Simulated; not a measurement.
# CaSiC2O6, HSE06: a self-consistent calculation at fixed positions

Program: an electronic-structure code (development build), plane waves with its own PAW datasets. The cell is a known structure type with other elements put in, at an estimated volume. It was generated, and needn't be a real material.

## Input

Lengths are in Å, energies in eV and positions fractional. Keys for the starting density, mixing and convergence are left out.

```yaml
crystal:
  lattice:
    - [2.380251, 4.122713, 0.0]
    - [-2.380251, 4.122713, 0.0]
    - [0.0, -2.748475, 5.312186]
  atoms:
    - { symbol: Ca, position: [0.0, 0.0, 0.0] }
    - { symbol: Si, position: [0.5, 0.5, 0.5] }
    - { symbol: C, position: [0.2435, 0.2435, 0.7305] }
    - { symbol: C, position: [0.7565, 0.7565, 0.2695] }
    - { symbol: O, position: [0.4814, 0.9719, 0.732] }
    - { symbol: O, position: [0.2787, 0.4814, 0.732] }
    - { symbol: O, position: [0.9719, 0.2787, 0.732] }
    - { symbol: O, position: [0.5186, 0.0281, 0.268] }
    - { symbol: O, position: [0.7213, 0.5186, 0.268] }
    - { symbol: O, position: [0.0281, 0.7213, 0.268] }
kpoints:
  mp_grid: { grid: [3, 3, 2], shift: [0, 0, 0] }
magnetization:
  spin_polarized: false
scf:
  occupations: { method: fermi_dirac }
hamiltonian:
  pseudopotentials: { kind: paw }
  xc: hse06
basis:
  ecutwfc: 420
```

## Result

The hybrid ran on the mesh above. Its free energy and density were then corrected to a 5×5×4 mesh, by adding the change that a PBE run showed between the two meshes.

- Free energy: -6358.5158 eV per cell, -635.8516 eV per atom (its zero depends on the PAW datasets)
- Valence electrons: 58
- k-points at the start of the run: 10
- Spin: not polarised

Electrons near each atom are the smooth valence density's integral over a sphere (radii in Å: Ca 1.40, Si 1.40, C 1.06, O 0.95). The spheres may overlap, only waves up to 11 Å⁻¹ are summed, and the values aren't ionic charges.

| Atom | Electrons |
|---|---|
| Ca 1 | 8.47 |
| Si 2 | 3.40 |
| C 3 | 6.83 |
| C 4 | 6.83 |
| O 5 | 6.14 |
| O 6 | 6.14 |
| O 7 | 6.14 |
| O 8 | 6.14 |
| O 9 | 6.14 |
| O 10 | 6.14 |

Long-wave Fourier components of the smooth valence density, as its integral over the cell times exp(-iG·r), in electrons:

| h k l | d, Å | Re | Im |
|---|---|---|---|
| 0 0 1 | 5.312 | 0.83 | 0.00 |
| 0 1 0 | 3.991 | 3.30 | 0.00 |
| 1 0 0 | 3.991 | 3.30 | 0.00 |
| 1 1 -1 | 3.991 | 3.30 | 0.00 |
| 0 1 -1 | 3.662 | -5.70 | 0.00 |
| 1 0 -1 | 3.662 | -5.70 | 0.00 |
| 1 1 0 | 3.662 | -5.70 | 0.00 |
| 0 1 1 | 2.865 | 18.3 | 0.00 |
| 1 0 1 | 2.865 | 18.3 | 0.00 |
| 1 1 -2 | 2.865 | 18.3 | 0.00 |
| 0 0 2 | 2.656 | -22.0 | 0.00 |
| 0 1 -2 | 2.522 | 7.90 | 0.00 |
| 1 0 -2 | 2.522 | 7.90 | 0.00 |
| 1 1 1 | 2.522 | 7.90 | 0.00 |

This state isn't known to be the ground state.
